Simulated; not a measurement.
# Si2Ni2Y, a composed functional: a self-consistent calculation at fixed positions

Program: an electronic-structure code (development build), plane waves with its own PAW datasets. The cell is strained, with displaced atoms. It was generated, and needn't be a real material.

## Input

Lengths are in Å, energies in eV and positions fractional. Keys for the starting density, mixing and convergence are left out.

```yaml
crystal:
  lattice:
    - [-0.111002, 4.000097, 0.048329]
    - [3.979818, -0.111002, 0.111376]
    - [1.800077, 1.886258, -4.540973]
  atoms:
    - { symbol: Si, position: [0.372722, 0.358676, 0.260184] }
    - { symbol: Si, position: [0.633327, 0.651517, 0.739672] }
    - { symbol: Ni, position: [0.73806, 0.238385, 0.509723] }
    - { symbol: Ni, position: [0.25234, 0.758556, 0.500281] }
    - { symbol: "Y", position: [0.999366, 0.006296, 0.00844] }
kpoints:
  mp_grid: { grid: [3, 3, 3], shift: [0, 0, 0] }
magnetization:
  spin_polarized: false
scf:
  occupations: { method: cold, width: 0.0228 }
hamiltonian:
  pseudopotentials: { kind: paw }
  xc: { exchange: pbe, correlation: pbe, exx: { coeff: 0.219 } }
basis:
  ecutwfc: 420
```

## Result

The hybrid ran on the mesh above. Its free energy and density were then corrected to a 5×5×4 mesh, by adding the change that a PBE run showed between the two meshes.

- Free energy: -16803.5336 eV per cell, -3360.7067 eV per atom (its zero depends on the PAW datasets)
- Valence electrons: 55
- k-points at the start of the run: 14
- Spin: not polarised

Electrons near each atom are the smooth valence density's integral over a sphere (radii in Å: Si 1.40, Ni 1.38, Y 1.40). The spheres may overlap, only waves up to 11 Å⁻¹ are summed, and the values aren't ionic charges.

| Atom | Electrons |
|---|---|
| Si 1 | 3.79 |
| Si 2 | 3.83 |
| Ni 3 | 18.15 |
| Ni 4 | 18.14 |
| Y 5 | 8.91 |

Long-wave Fourier components of the smooth valence density, as its integral over the cell times exp(-iG·r), in electrons:

| h k l | d, Å | Re | Im |
|---|---|---|---|
| 0 0 1 | 4.614 | -24.4 | 0.59 |
| 0 1 0 | 3.726 | 6.29 | -0.17 |
| 1 0 0 | 3.702 | 2.76 | 0.03 |
| 1 0 1 | 3.630 | 4.51 | -0.27 |
| 0 1 1 | 3.572 | 2.77 | -0.48 |
| 1 -1 0 | 2.899 | -20.0 | -0.31 |
| 1 1 1 | 2.739 | -19.9 | -0.72 |
| 0 1 -1 | 2.503 | 2.74 | -0.07 |
| 1 -1 1 | 2.480 | 28.5 | -0.31 |
| 1 0 -1 | 2.470 | 6.65 | 0.32 |
| 1 -1 -1 | 2.430 | 28.2 | 1.64 |
| 1 1 0 | 2.418 | 27.8 | 0.84 |
| 1 0 2 | 2.406 | 4.86 | -0.42 |
| 0 1 2 | 2.366 | 4.37 | -0.57 |

This state isn't known to be the ground state.
